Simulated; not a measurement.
# Sr2F2Cl2, HSE06: a self-consistent calculation at fixed positions

Program: an electronic-structure code (development build), plane waves with its own PAW datasets. The cell is strained, with displaced atoms. It was generated, and needn't be a real material.

## Input

Lengths are in Å, energies in eV and positions fractional. Keys for the starting density, mixing and convergence are left out.

```yaml
crystal:
  lattice:
    - [3.926408, 0.095262, -0.003669]
    - [0.095262, 4.023914, -0.029409]
    - [-0.006188, -0.049595, 6.898546]
  atoms:
    - { symbol: Sr, position: [0.266513, 0.248973, 0.174322] }
    - { symbol: Sr, position: [0.756001, 0.726892, 0.78558] }
    - { symbol: F, position: [0.766851, 0.262263, 0.990425] }
    - { symbol: F, position: [0.25341, 0.719381, 0.01822] }
    - { symbol: Cl, position: [0.2139, 0.261343, 0.654518] }
    - { symbol: Cl, position: [0.768437, 0.744345, 0.359352] }
kpoints:
  mp_grid: { grid: [3, 3, 2], shift: [0, 0, 0] }
magnetization:
  spin_polarized: false
scf:
  occupations: { method: fermi_dirac, width: 0.1053 }
hamiltonian:
  pseudopotentials: { kind: paw }
  xc: hse06
basis:
  ecutwfc: 420
```

## Result

The hybrid ran on the mesh above. Its free energy and density were then corrected to a 5×5×3 mesh, by adding the change that a PBE run showed between the two meshes.

- Free energy: -10883.9129 eV per cell, -1813.9855 eV per atom (its zero depends on the PAW datasets)
- Valence electrons: 48
- k-points at the start of the run: 10
- Spin: not polarised

Electrons near each atom are the smooth valence density's integral over a sphere (radii in Å: Sr 1.40, F 0.96, Cl 1.28). The spheres may overlap, only waves up to 11 Å⁻¹ are summed, and the values aren't ionic charges.

| Atom | Electrons |
|---|---|
| Sr 1 | 8.16 |
| Sr 2 | 8.08 |
| F 3 | 6.81 |
| F 4 | 6.81 |
| Cl 5 | 6.33 |
| Cl 6 | 6.30 |

Long-wave Fourier components of the smooth valence density, as its integral over the cell times exp(-iG·r), in electrons:

| h k l | d, Å | Re | Im |
|---|---|---|---|
| 0 0 1 | 6.898 | 11.6 | 0.63 |
| 0 1 0 | 4.020 | -3.06 | -0.15 |
| 1 0 0 | 3.923 | 1.76 | 0.08 |
| 0 1 -1 | 3.495 | 0.73 | -0.91 |
| 0 1 1 | 3.452 | -3.68 | -2.57 |
| 0 0 2 | 3.449 | 1.27 | -2.49 |
| 1 0 -1 | 3.412 | 3.82 | -2.78 |
| 1 0 1 | 3.408 | -4.92 | -0.45 |
| 1 1 0 | 2.877 | -4.78 | -0.36 |
| 1 -1 0 | 2.743 | 3.80 | 0.52 |
| 1 1 -1 | 2.666 | 9.51 | 0.88 |
| 1 1 1 | 2.645 | 12.4 | -0.63 |
| 0 1 -2 | 2.636 | 7.88 | -0.89 |
| 0 1 2 | 2.599 | -9.17 | -0.86 |

This state isn't known to be the ground state.
